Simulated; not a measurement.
# O6Sr2CuTe, PBE +U: a self-consistent calculation at fixed positions

Program: an electronic-structure code (development build), plane waves with its own PAW datasets. The cell is strained, with displaced atoms. It was generated, and needn't be a real material.

## Input

Lengths are in Å, energies in eV and positions fractional. Keys for the starting density, mixing and convergence are left out.

```yaml
crystal:
  lattice:
    - [0.068983, 5.241467, -0.060396]
    - [5.444073, 0.068983, 0.041121]
    - [2.724475, 2.702303, -4.167061]
  atoms:
    - { symbol: O, position: [0.178728, 0.319511, 0.027219] }
    - { symbol: O, position: [0.334866, 0.82047, 0.955828] }
    - { symbol: O, position: [0.775931, 0.711762, 0.971797] }
    - { symbol: O, position: [0.669151, 0.188168, 0.070159] }
    - { symbol: O, position: [0.281791, 0.249727, 0.455865] }
    - { symbol: O, position: [0.686097, 0.71312, 0.64588] }
    - { symbol: Sr, position: [0.735488, 0.23847, 0.509931] }
    - { symbol: Sr, position: [0.245039, 0.700771, 0.508924] }
    - { symbol: Cu, position: [0.990427, 0.998151, 0.992015], spin: 1.0 }
    - { symbol: Te, position: [0.523318, 0.496546, 0.018168] }
kpoints:
  mp_grid: { grid: [4, 4, 4], shift: [0.0, 0.0, 0.5] }
magnetization:
  spin_polarized: true
scf:
  occupations: { method: gaussian, width: 0.129 }
hamiltonian:
  pseudopotentials: { kind: paw }
  xc: pbe
  hubbard:
    projectors: all-electron-ortho-atomic
    sites: [{ species: Cu, l: d, u_eff: 4.14 }]
basis:
  ecutwfc: 420
```

## Result

- Free energy: -24092.5621 eV per cell, -2409.2562 eV per atom (its zero depends on the PAW datasets)
- Energy extrapolated to zero smearing: -24092.5621 eV per cell
- Valence electrons: 91
- k-points at the start of the run: 32
- Spin: collinear
- Total spin moment of the cell: about 1.0 μB

Electrons near each atom are the smooth valence density's integral over a sphere (radii in Å: O 0.95, Sr 1.40, Cu 1.40, Te 1.40). The spheres may overlap, only waves up to 11 Å⁻¹ are summed, and the values aren't ionic charges. The spin moments are the program's own, from other spheres that don't overlap.

| Atom | Electrons | Spin moment, μB |
|---|---|---|
| O 1 | 5.71 | 0.12 |
| O 2 | 5.78 | 0.12 |
| O 3 | 6.09 | 0.05 |
| O 4 | 5.90 | 0.05 |
| O 5 | 5.84 | 0.02 |
| O 6 | 6.18 | 0.02 |
| Sr 7 | 8.16 | 0.00 |
| Sr 8 | 8.11 | 0.00 |
| Cu 9 | 18.77 | 0.58 |
| Te 10 | 17.77 | 0.00 |

Eigenvalues of the Hubbard occupation matrices (spin up; spin down):

- Cu 9 3d: 0.98 0.99 1.00 1.00 1.00; 0.45 0.98 1.00 1.00 1.00

Long-wave Fourier components of the smooth valence density, as its integral over the cell times exp(-iG·r), in electrons:

| h k l | d, Å | Re | Im |
|---|---|---|---|
| 0 1 0 | 4.586 | 2.59 | -0.30 |
| 0 1 1 | 4.521 | -3.34 | 3.76 |
| 1 0 1 | 4.479 | 1.90 | 5.79 |
| 1 0 0 | 4.387 | -0.91 | 2.81 |
| 0 0 1 | 4.156 | 26.8 | 2.22 |
| 1 1 1 | 3.825 | 23.1 | -5.52 |
| 1 -1 0 | 3.726 | 22.5 | 2.09 |
| 1 1 2 | 2.823 | 25.0 | 0.99 |
| 1 -1 1 | 2.813 | 22.1 | 2.43 |
| 1 1 0 | 2.806 | 19.4 | -0.26 |
| 1 -1 -1 | 2.738 | 22.8 | -2.31 |
| 0 2 1 | 2.721 | 24.8 | 4.32 |
| 2 0 1 | 2.620 | 23.4 | -2.89 |
| 0 1 -1 | 2.485 | 15.2 | 1.35 |

This state isn't known to be the ground state.
